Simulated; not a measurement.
# F4Ca2, PBE0: a self-consistent calculation at fixed positions

Program: an electronic-structure code (development build), plane waves with its own PAW datasets. The cell is a known structure type with other elements put in, at an estimated volume. It was generated, and needn't be a real material.

## Input

Lengths are in Å, energies in eV and positions fractional. Keys for the starting density, mixing and convergence are left out.

```yaml
crystal:
  lattice:
    - [0.0, 4.383532, 4.383532]
    - [4.383532, 0.0, 4.383532]
    - [4.383532, 4.383532, 0.0]
  atoms:
    - { symbol: F, position: [0.625, 0.625, 0.625] }
    - { symbol: F, position: [0.125, 0.625, 0.625] }
    - { symbol: F, position: [0.625, 0.625, 0.125] }
    - { symbol: F, position: [0.625, 0.125, 0.625] }
    - { symbol: Ca, position: [0.0, 0.0, 0.0] }
    - { symbol: Ca, position: [0.25, 0.25, 0.25] }
kpoints:
  mp_grid: { grid: [2, 2, 2], shift: [0, 0, 0] }
magnetization:
  spin_polarized: false
scf:
  occupations: { method: gaussian, width: 0.1725 }
hamiltonian:
  pseudopotentials: { kind: paw }
  xc: pbe0
basis:
  ecutwfc: 420
```

## Result

The hybrid ran on the mesh above. Its free energy and density were then corrected to a 4×4×4 mesh, by adding the change that a PBE run showed between the two meshes.

- Free energy: -6864.2051 eV per cell, -1144.0342 eV per atom (its zero depends on the PAW datasets)
- Valence electrons: 48
- k-points at the start of the run: 3
- Spin: not polarised

Electrons near each atom are the smooth valence density's integral over a sphere (radii in Å: F 0.96, Ca 1.40). The spheres may overlap, only waves up to 11 Å⁻¹ are summed, and the values aren't ionic charges.

| Atom | Electrons |
|---|---|
| F 1 | 6.60 |
| F 2 | 6.60 |
| F 3 | 6.60 |
| F 4 | 6.60 |
| Ca 5 | 8.01 |
| Ca 6 | 8.01 |

Long-wave Fourier components of the smooth valence density, as its integral over the cell times exp(-iG·r), in electrons:

| h k l | d, Å | Re | Im |
|---|---|---|---|
| 0 0 1 | 5.062 | -2.43 | 2.43 |
| 0 1 0 | 5.062 | -2.43 | 2.43 |
| 1 0 0 | 5.062 | -2.43 | 2.43 |
| 1 1 1 | 5.062 | -2.43 | -2.43 |
| 1 2 1 | 3.100 | 11.4 | 0.00 |
| 2 1 1 | 3.100 | 11.4 | 0.00 |
| 0 1 -1 | 3.100 | 11.4 | 0.00 |
| 1 0 -1 | 3.100 | 11.4 | 0.00 |
| 1 1 2 | 3.100 | 11.4 | 0.00 |
| 1 -1 0 | 3.100 | 11.4 | 0.00 |
| 1 2 2 | 2.643 | 12.3 | -12.3 |
| 2 1 2 | 2.643 | 12.3 | -12.3 |
| 0 1 2 | 2.643 | 12.3 | 12.3 |
| 0 2 1 | 2.643 | 12.3 | 12.3 |

This state isn't known to be the ground state.
